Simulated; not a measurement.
# Ni4Pt8S16, r2SCAN: a self-consistent calculation at fixed positions

Program: an electronic-structure code (development build), plane waves with its own PAW datasets. The cell is a crystal's, with a point defect. It was generated, and needn't be a real material.

## Input

Lengths are in Å, energies in eV and positions fractional. Keys for the starting density, mixing and convergence are left out.

```yaml
crystal:
  lattice:
    - [-5.224003, 0.052147, 4.969277]
    - [4.985875, 0.120281, 4.731149]
    - [0.068134, 9.820293, 0.172428]
  atoms:
    - { symbol: Ni, position: [0.97188, 0.990178, 0.000238] }
    - { symbol: Ni, position: [0.494998, 0.488332, 0.510115] }
    - { symbol: Ni, position: [0.986964, 0.487728, 0.255175] }
    - { symbol: Ni, position: [0.504977, 0.997147, 0.761012] }
    - { symbol: Pt, position: [0.000939, 0.252604, 0.610504] }
    - { symbol: S, position: [0.51374, 0.741669, 0.130796] }
    - { symbol: Pt, position: [0.264371, 0.495311, 0.875375] }
    - { symbol: Pt, position: [0.73995, 0.011536, 0.37035] }
    - { symbol: Pt, position: [0.237001, 0.99653, 0.372011] }
    - { symbol: Pt, position: [0.744267, 0.518116, 0.858201] }
    - { symbol: Pt, position: [0.011511, 0.732846, 0.624224] }
    - { symbol: Pt, position: [0.496595, 0.240537, 0.121321] }
    - { symbol: S, position: [0.011052, 0.769492, 0.384266] }
    - { symbol: S, position: [0.505523, 0.284238, 0.887723] }
    - { symbol: S, position: [0.285539, 0.993226, 0.136034] }
    - { symbol: S, position: [0.778268, 0.521151, 0.619356] }
    - { symbol: S, position: [0.300088, 0.504849, 0.099153] }
    - { symbol: Pt, position: [0.780925, 0.98631, 0.61526] }
    - { symbol: S, position: [0.026502, 0.269447, 0.866566] }
    - { symbol: S, position: [0.494035, 0.780307, 0.380343] }
    - { symbol: S, position: [0.222587, 0.972617, 0.609032] }
    - { symbol: S, position: [0.725725, 0.519135, 0.117936] }
    - { symbol: S, position: [0.981395, 0.710682, 0.8473] }
    - { symbol: S, position: [0.507005, 0.235145, 0.371068] }
    - { symbol: S, position: [0.995472, 0.212269, 0.382637] }
    - { symbol: S, position: [0.48653, 0.726321, 0.878566] }
    - { symbol: S, position: [0.237667, 0.455704, 0.632586] }
    - { symbol: S, position: [0.717241, 0.00579, 0.144194] }
kpoints:
  mp_grid: { grid: [3, 3, 2], shift: [0.5, 0.0, 0.5] }
magnetization:
  spin_polarized: false
scf:
  occupations: { method: fermi_dirac }
  lower_state_search: "off"
hamiltonian:
  pseudopotentials: { kind: paw }
  xc: r2scan
basis:
  ecutwfc: 500
```

## Result

- Free energy: -138168.7257 eV per cell, -4934.5973 eV per atom (its zero depends on the PAW datasets)
- Energy extrapolated to zero smearing: -138168.5417 eV per cell
- Valence electrons: 312
- k-points at the start of the run: 9
- Spin: not polarised

Electrons near each atom are the smooth valence density's integral over a sphere (radii in Å: Ni 1.38, Pt 1.40, S 1.32). The spheres may overlap, only waves up to 11 Å⁻¹ are summed, and the values aren't ionic charges.

| Atom | Electrons |
|---|---|
| Ni 1 | 17.39 |
| Ni 2 | 17.75 |
| Ni 3 | 17.49 |
| Ni 4 | 17.63 |
| Pt 5 | 17.48 |
| S 6 | 5.52 |
| Pt 7 | 17.59 |
| Pt 8 | 17.55 |
| Pt 9 | 17.45 |
| Pt 10 | 17.44 |
| Pt 11 | 17.77 |
| Pt 12 | 17.44 |
| S 13 | 5.62 |
| S 14 | 5.68 |
| S 15 | 5.56 |
| S 16 | 5.68 |
| S 17 | 5.65 |
| Pt 18 | 17.31 |
| S 19 | 5.47 |
| S 20 | 5.45 |
| S 21 | 5.62 |
| S 22 | 5.43 |
| S 23 | 5.88 |
| S 24 | 5.51 |
| S 25 | 5.78 |
| S 26 | 5.67 |
| S 27 | 5.70 |
| S 28 | 5.68 |

Long-wave Fourier components of the smooth valence density, as its integral over the cell times exp(-iG·r), in electrons:

| h k l | d, Å | Re | Im |
|---|---|---|---|
| 0 0 1 | 9.815 | -19.5 | 16.9 |
| 1 0 0 | 7.200 | 9.87 | 13.7 |
| 0 1 0 | 6.861 | 9.67 | -9.57 |
| 1 0 1 | 5.851 | -21.1 | 1.39 |
| 1 0 -1 | 5.761 | -10.6 | -12.1 |
| 0 1 1 | 5.719 | -32.1 | -19.2 |
| 0 1 -1 | 5.532 | -7.19 | 8.98 |
| 1 -1 0 | 5.100 | 5.22 | 1.42 |
| 0 0 2 | 4.907 | 1.47 | 1.39 |
| 1 1 0 | 4.844 | -0.39 | 23.6 |
| 1 -1 -1 | 4.553 | 15.4 | -17.8 |
| 1 -1 1 | 4.498 | -10.6 | -4.36 |
| 1 1 1 | 4.407 | -6.39 | 2.45 |
| 1 1 -1 | 4.283 | -0.40 | 5.22 |

This state isn't known to be the ground state.
